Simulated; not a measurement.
# Os6Ge2N2, r2SCAN: a self-consistent calculation at fixed positions

Program: an electronic-structure code (development build), plane waves with its own PAW datasets. The cell is a known structure type with other elements put in, at an estimated volume. It was generated, and needn't be a real material.

## Input

Lengths are in Å, energies in eV and positions fractional. Keys for the starting density, mixing and convergence are left out.

```yaml
crystal:
  lattice:
    - [5.4786011, 0.0, 0.0]
    - [0.0, 5.4786011, 0.0]
    - [0.0, 0.0, 4.08932957]
  atoms:
    - { symbol: Os, position: [0.2041, 0.7041, 0.0655] }
    - { symbol: Os, position: [0.7041, 0.7959, 0.9345] }
    - { symbol: Os, position: [0.7959, 0.2959, 0.0655] }
    - { symbol: Os, position: [0.2959, 0.2041, 0.9345] }
    - { symbol: Ge, position: [0.0, 0.5, 0.548] }
    - { symbol: Ge, position: [0.5, 0.0, 0.452] }
    - { symbol: Os, position: [0.0, 0.0, 0.5] }
    - { symbol: Os, position: [0.5, 0.5, 0.5] }
    - { symbol: "N", position: [0.0, 0.0, 0.0] }
    - { symbol: "N", position: [0.5, 0.5, 0.0] }
kpoints:
  mp_grid: { grid: [4, 4, 5], shift: [0.5, 0.5, 0.0] }
magnetization:
  spin_polarized: false
scf:
  occupations: { method: fermi_dirac }
  lower_state_search: "off"
hamiltonian:
  pseudopotentials: { kind: paw }
  xc: r2scan
basis:
  ecutwfc: 500
```

## Result

- Free energy: -77752.6116 eV per cell, -7775.2612 eV per atom (its zero depends on the PAW datasets)
- Energy extrapolated to zero smearing: -77752.5051 eV per cell
- Valence electrons: 134
- k-points at the start of the run: 9
- Spin: not polarised

Electrons near each atom are the smooth valence density's integral over a sphere (radii in Å: Os 1.40, Ge 1.40, N 1.02). The spheres may overlap, only waves up to 11 Å⁻¹ are summed, and the values aren't ionic charges.

| Atom | Electrons |
|---|---|
| Os 1 | 15.49 |
| Os 2 | 15.49 |
| Os 3 | 15.49 |
| Os 4 | 15.49 |
| Ge 5 | 13.41 |
| Ge 6 | 13.41 |
| Os 7 | 15.34 |
| Os 8 | 15.34 |
| N 9 | 5.53 |
| N 10 | 5.53 |

Long-wave Fourier components of the smooth valence density, as its integral over the cell times exp(-iG·r), in electrons:

| h k l | d, Å | Re | Im |
|---|---|---|---|
| 0 0 1 | 4.089 | 5.68 | 0.00 |
| 1 1 0 | 3.874 | 4.46 | 0.00 |
| 1 -1 0 | 3.874 | 4.46 | 0.00 |
| 0 1 1 | 3.277 | 0.00 | -1.44 |
| 0 1 -1 | 3.277 | 0.00 | 1.44 |
| 1 0 1 | 3.277 | 0.00 | 1.44 |
| 1 0 -1 | 3.277 | 0.00 | -1.44 |
| 1 1 1 | 2.812 | 4.25 | -12.6 |
| 1 1 -1 | 2.812 | 4.25 | 12.6 |
| 1 -1 1 | 2.812 | 4.25 | 12.6 |
| 1 -1 -1 | 2.812 | 4.25 | -12.6 |
| 0 2 0 | 2.739 | 13.0 | 0.00 |
| 2 0 0 | 2.739 | 13.0 | 0.00 |
| 1 2 0 | 2.450 | -15.0 | 0.00 |

This state isn't known to be the ground state.
